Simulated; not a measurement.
# Ag4Te6Hf2, a composed functional: a self-consistent calculation at fixed positions

Program: an electronic-structure code (development build), plane waves with its own PAW datasets. The cell is a known structure type with other elements put in, at an estimated volume. It was generated, and needn't be a real material.

## Input

Lengths are in Å, energies in eV and positions fractional. Keys for the starting density, mixing and convergence are left out.

```yaml
crystal:
  lattice:
    - [0.0, 4.231713, 0.0]
    - [10.536485, -2.115856, 0.0]
    - [0.938837, 0.0, -7.473587]
  atoms:
    - { symbol: Ag, position: [0.95292, 0.90584, 0.15249] }
    - { symbol: Ag, position: [0.04708, 0.09416, 0.84751] }
    - { symbol: Te, position: [0.41779, 0.83558, 0.36739] }
    - { symbol: Te, position: [0.58221, 0.16442, 0.63261] }
    - { symbol: Te, position: [0.24833, 0.49666, 0.78522] }
    - { symbol: Te, position: [0.75167, 0.50334, 0.21478] }
    - { symbol: Ag, position: [0.28786, 0.57572, 0.42929] }
    - { symbol: Ag, position: [0.71214, 0.42428, 0.57071] }
    - { symbol: Te, position: [0.91672, 0.83344, 0.82037] }
    - { symbol: Te, position: [0.08328, 0.16656, 0.17963] }
    - { symbol: Hf, position: [0.35375, 0.7075, 0.05456] }
    - { symbol: Hf, position: [0.64625, 0.2925, 0.94544] }
kpoints:
  mp_grid: { grid: [4, 2, 3], shift: [0.0, 0.0, 0.0] }
magnetization:
  spin_polarized: false
scf:
  occupations: { method: fermi_dirac }
  lower_state_search: "off"
hamiltonian:
  pseudopotentials: { kind: paw }
  xc: { exchange: r2scan, correlation: pbesol }
basis:
  ecutwfc: 500
```

## Result

- Free energy: -103972.0614 eV per cell, -8664.3385 eV per atom (its zero depends on the PAW datasets)
- Energy extrapolated to zero smearing: -103972.0556 eV per cell
- Valence electrons: 224
- k-points at the start of the run: 14
- Spin: not polarised

Electrons near each atom are the smooth valence density's integral over a sphere (radii in Å: Ag 1.40, Te 1.40, Hf 1.40). The spheres may overlap, only waves up to 11 Å⁻¹ are summed, and the values aren't ionic charges.

| Atom | Electrons |
|---|---|
| Ag 1 | 18.23 |
| Ag 2 | 18.23 |
| Te 3 | 14.22 |
| Te 4 | 14.22 |
| Te 5 | 14.22 |
| Te 6 | 14.22 |
| Ag 7 | 18.22 |
| Ag 8 | 18.22 |
| Te 9 | 14.20 |
| Te 10 | 14.20 |
| Hf 11 | 23.69 |
| Hf 12 | 23.69 |

Long-wave Fourier components of the smooth valence density, as its integral over the cell times exp(-iG·r), in electrons:

| h k l | d, Å | Re | Im |
|---|---|---|---|
| 0 1 0 | 10.454 | -14.8 | 0.00 |
| 0 0 1 | 7.474 | 32.7 | 0.00 |
| 0 1 1 | 6.473 | 56.8 | 0.00 |
| 0 1 -1 | 5.750 | -11.1 | 0.00 |
| 0 2 0 | 5.227 | -6.24 | 0.00 |
| 0 2 1 | 4.559 | -34.7 | 0.00 |
| 1 0 0 | 4.148 | -2.84 | 0.00 |
| 1 -1 0 | 4.148 | -2.84 | 0.00 |
| 0 2 -1 | 4.053 | -35.7 | 0.00 |
| 0 0 2 | 3.737 | 2.29 | 0.00 |
| 0 1 2 | 3.667 | -24.9 | 0.00 |
| 1 0 1 | 3.665 | 8.67 | 0.00 |
| 1 -1 -1 | 3.665 | 8.67 | 0.00 |
| 1 1 0 | 3.617 | 71.0 | 0.00 |

This state isn't known to be the ground state.
